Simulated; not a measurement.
# Ge2Cd2Br2S4, PBE: a self-consistent calculation at fixed positions

Program: an electronic-structure code (development build), plane waves with its own PAW datasets. The cell is a known structure type with other elements put in, at an estimated volume. It was generated, and needn't be a real material.

## Input

Lengths are in Å, energies in eV and positions fractional. Keys for the starting density, mixing and convergence are left out.

```yaml
crystal:
  lattice:
    - [0.0, 3.870853, 0.0]
    - [6.37002, -1.935426, 0.0]
    - [0.184286, 0.0, -9.511397]
  atoms:
    - { symbol: Ge, position: [0.28673, 0.57346, 0.31185] }
    - { symbol: Ge, position: [0.71327, 0.42654, 0.68815] }
    - { symbol: Cd, position: [0.0, 0.0, 0.0] }
    - { symbol: Cd, position: [0.0, 0.0, 0.5] }
    - { symbol: Br, position: [0.36487, 0.72974, 0.92411] }
    - { symbol: Br, position: [0.63513, 0.27026, 0.07589] }
    - { symbol: S, position: [0.35424, 0.70848, 0.54971] }
    - { symbol: S, position: [0.64576, 0.29152, 0.45029] }
    - { symbol: S, position: [0.91539, 0.83078, 0.25877] }
    - { symbol: S, position: [0.08461, 0.16922, 0.74123] }
kpoints:
  mp_grid: { grid: [5, 3, 2], shift: [0.5, 0.0, 0.0] }
magnetization:
  spin_polarized: false
scf:
  occupations: { method: gaussian, width: 0.1387 }
  lower_state_search: "off"
hamiltonian:
  pseudopotentials: { kind: paw }
  xc: pbe
basis:
  ecutwfc: 420
```

## Result

- Free energy: -34276.6596 eV per cell, -3427.6660 eV per atom (its zero depends on the PAW datasets)
- Energy extrapolated to zero smearing: -34276.6230 eV per cell
- Valence electrons: 106
- k-points at the start of the run: 16
- Spin: not polarised

Electrons near each atom are the smooth valence density's integral over a sphere (radii in Å: Ge 1.40, Cd 1.40, Br 1.40, S 1.32). The spheres may overlap, only waves up to 11 Å⁻¹ are summed, and the values aren't ionic charges.

| Atom | Electrons |
|---|---|
| Ge 1 | 12.54 |
| Ge 2 | 12.54 |
| Cd 3 | 18.69 |
| Cd 4 | 18.73 |
| Br 5 | 6.09 |
| Br 6 | 6.09 |
| S 7 | 5.22 |
| S 8 | 5.22 |
| S 9 | 5.24 |
| S 10 | 5.24 |

Long-wave Fourier components of the smooth valence density, as its integral over the cell times exp(-iG·r), in electrons:

| h k l | d, Å | Re | Im |
|---|---|---|---|
| 0 0 1 | 9.511 | -9.76 | 0.00 |
| 0 1 0 | 6.369 | 14.3 | 0.00 |
| 0 1 1 | 5.340 | 19.3 | 0.00 |
| 0 1 -1 | 5.245 | -1.36 | 0.00 |
| 0 0 2 | 4.756 | 21.0 | 0.00 |
| 0 1 2 | 3.846 | 28.9 | 0.00 |
| 0 1 -2 | 3.776 | 48.4 | 0.00 |
| 1 0 0 | 3.704 | 21.9 | 0.00 |
| 1 -1 0 | 3.704 | 21.9 | 0.00 |
| 1 0 1 | 3.458 | -10.3 | 0.00 |
| 1 -1 -1 | 3.458 | -10.3 | 0.00 |
| 1 0 -1 | 3.445 | 12.2 | 0.00 |
| 1 -1 1 | 3.445 | 12.2 | 0.00 |
| 0 2 0 | 3.184 | 25.6 | 0.00 |

This state isn't known to be the ground state.
